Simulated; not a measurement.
# PdHgCl6Cs2, PBE: a self-consistent calculation at fixed positions

Program: an electronic-structure code (development build), plane waves with its own PAW datasets. The cell matches entry 1534699 of the Crystallography Open Database, at 0.996 times its volume per atom.

## Input

Lengths are in Å, energies in eV and positions fractional. Keys for the starting density, mixing and convergence are left out.

```yaml
crystal:
  lattice:
    - [0.0, 7.422862, 0.0]
    - [7.422862, 0.0, 0.0]
    - [3.711431, 3.711431, -5.430315]
  atoms:
    - { symbol: Pd, position: [0.0, 0.0, 0.0] }
    - { symbol: Hg, position: [0.5, 0.5, 0.0] }
    - { symbol: Cl, position: [0.288, 0.288, 0.424] }
    - { symbol: Cl, position: [0.712, 0.712, 0.576] }
    - { symbol: Cs, position: [0.75, 0.25, 0.5] }
    - { symbol: Cs, position: [0.25, 0.75, 0.5] }
    - { symbol: Cl, position: [0.218, 0.218, 0.0] }
    - { symbol: Cl, position: [0.218, 0.782, 0.0] }
    - { symbol: Cl, position: [0.782, 0.782, 0.0] }
    - { symbol: Cl, position: [0.782, 0.218, 0.0] }
kpoints:
  mp_grid: { grid: [3, 3, 4], shift: [0.5, 0.5, 0.0] }
magnetization:
  spin_polarized: false
scf:
  occupations: { method: fermi_dirac }
  lower_state_search: "off"
hamiltonian:
  pseudopotentials: { kind: paw }
  xc: pbe
basis:
  ecutwfc: 420
```

## Result

- Free energy: -38616.5550 eV per cell, -3861.6555 eV per atom (its zero depends on the PAW datasets)
- Energy extrapolated to zero smearing: -38616.5546 eV per cell
- Valence electrons: 98
- k-points at the start of the run: 14
- Spin: not polarised

Electrons near each atom are the smooth valence density's integral over a sphere (radii in Å: Pd 1.40, Hg 1.40, Cl 1.28, Cs 1.40). The spheres may overlap, only waves up to 11 Å⁻¹ are summed, and the values aren't ionic charges.

| Atom | Electrons |
|---|---|
| Pd 1 | 17.46 |
| Hg 2 | 18.62 |
| Cl 3 | 6.24 |
| Cl 4 | 6.24 |
| Cs 5 | 6.67 |
| Cs 6 | 6.67 |
| Cl 7 | 6.26 |
| Cl 8 | 6.26 |
| Cl 9 | 6.26 |
| Cl 10 | 6.26 |

Long-wave Fourier components of the smooth valence density, as its integral over the cell times exp(-iG·r), in electrons:

| h k l | d, Å | Re | Im |
|---|---|---|---|
| 0 1 0 | 6.128 | 0.45 | 0.00 |
| 0 1 1 | 6.128 | 0.45 | 0.00 |
| 1 0 0 | 6.128 | 0.45 | 0.00 |
| 1 0 1 | 6.128 | 0.45 | 0.00 |
| 0 0 1 | 5.430 | 32.9 | 0.00 |
| 1 1 1 | 5.249 | 32.2 | 0.00 |
| 1 -1 0 | 5.249 | 32.2 | 0.00 |
| 1 1 0 | 3.774 | 29.2 | 0.00 |
| 1 1 2 | 3.774 | 29.2 | 0.00 |
| 1 -1 1 | 3.774 | 29.2 | 0.00 |
| 1 -1 -1 | 3.774 | 29.2 | 0.00 |
| 0 2 1 | 3.711 | 28.5 | 0.00 |
| 2 0 1 | 3.711 | 28.5 | 0.00 |
| 0 1 2 | 3.254 | 7.29 | 0.00 |

This state isn't known to be the ground state.
